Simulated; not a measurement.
# Pr2C2, PBE: a self-consistent calculation at fixed positions

Program: an electronic-structure code (development build), plane waves with its own PAW datasets. The cell is a known structure type with other elements put in, at an estimated volume. It was generated, and needn't be a real material.

## Input

Lengths are in Å, energies in eV and positions fractional. Keys for the starting density, mixing and convergence are left out.

```yaml
crystal:
  lattice:
    - [6.92060683, 0.0, 0.0]
    - [-1.73015171, 2.99671399, 0.0]
    - [0.0, 0.0, 3.38627602]
  atoms:
    - { symbol: Pr, position: [0.0, 0.0, 0.0] }
    - { symbol: Pr, position: [0.5, 0.0, 0.0] }
    - { symbol: C, position: [0.33335, 0.3333, 0.5] }
    - { symbol: C, position: [0.83335, 0.3333, 0.5] }
kpoints:
  mp_grid: { grid: [3, 6, 5], shift: [0.0, 0.0, 0.0] }
magnetization:
  spin_polarized: true
scf:
  occupations: { method: fermi_dirac }
hamiltonian:
  pseudopotentials: { kind: paw }
  xc: pbe
basis:
  ecutwfc: 420
```

## Result

- Free energy: -14369.7209 eV per cell, -3592.4302 eV per atom (its zero depends on the PAW datasets)
- Energy extrapolated to zero smearing: -14369.5532 eV per cell
- Valence electrons: 34
- k-points at the start of the run: 46 (the crystal's symmetry wasn't imposed)
- Spin: collinear
- Total spin moment of the cell: about 0.0 μB

Electrons near each atom are the smooth valence density's integral over a sphere (radii in Å: Pr 1.40, C 1.06). The spheres may overlap, only waves up to 11 Å⁻¹ are summed, and the values aren't ionic charges. The spin moments are the program's own, from other spheres that don't overlap.

| Atom | Electrons | Spin moment, μB |
|---|---|---|
| Pr 1 | 10.56 | -1.58 |
| Pr 2 | 10.56 | 1.58 |
| C 3 | 3.54 | -0.09 |
| C 4 | 3.54 | 0.09 |

Long-wave Fourier components of the smooth valence density, as its integral over the cell times exp(-iG·r), in electrons:

| h k l | d, Å | Re | Im |
|---|---|---|---|
| 0 0 1 | 3.386 | 7.53 | 0.00 |
| 0 1 0 | 2.997 | 8.78 | -4.32 |
| 2 -1 0 | 2.997 | 8.78 | -4.32 |
| 2 0 0 | 2.997 | 8.79 | 4.32 |
| 0 1 1 | 2.244 | 8.11 | 2.40 |
| 0 1 -1 | 2.244 | 8.11 | 2.40 |
| 2 -1 1 | 2.244 | 8.11 | 2.40 |
| 2 -1 -1 | 2.244 | 8.11 | 2.40 |
| 2 0 1 | 2.244 | 8.11 | -2.41 |
| 2 0 -1 | 2.244 | 8.11 | -2.41 |
| 2 -2 0 | 1.730 | 4.10 | 0.00 |
| 2 1 0 | 1.730 | 4.09 | 0.00 |
| 4 -1 0 | 1.730 | 4.09 | 0.00 |
| 0 0 2 | 1.693 | 3.65 | 0.00 |

This state isn't known to be the ground state. An open f shell has many self-consistent states, and a run often ends in a higher one.
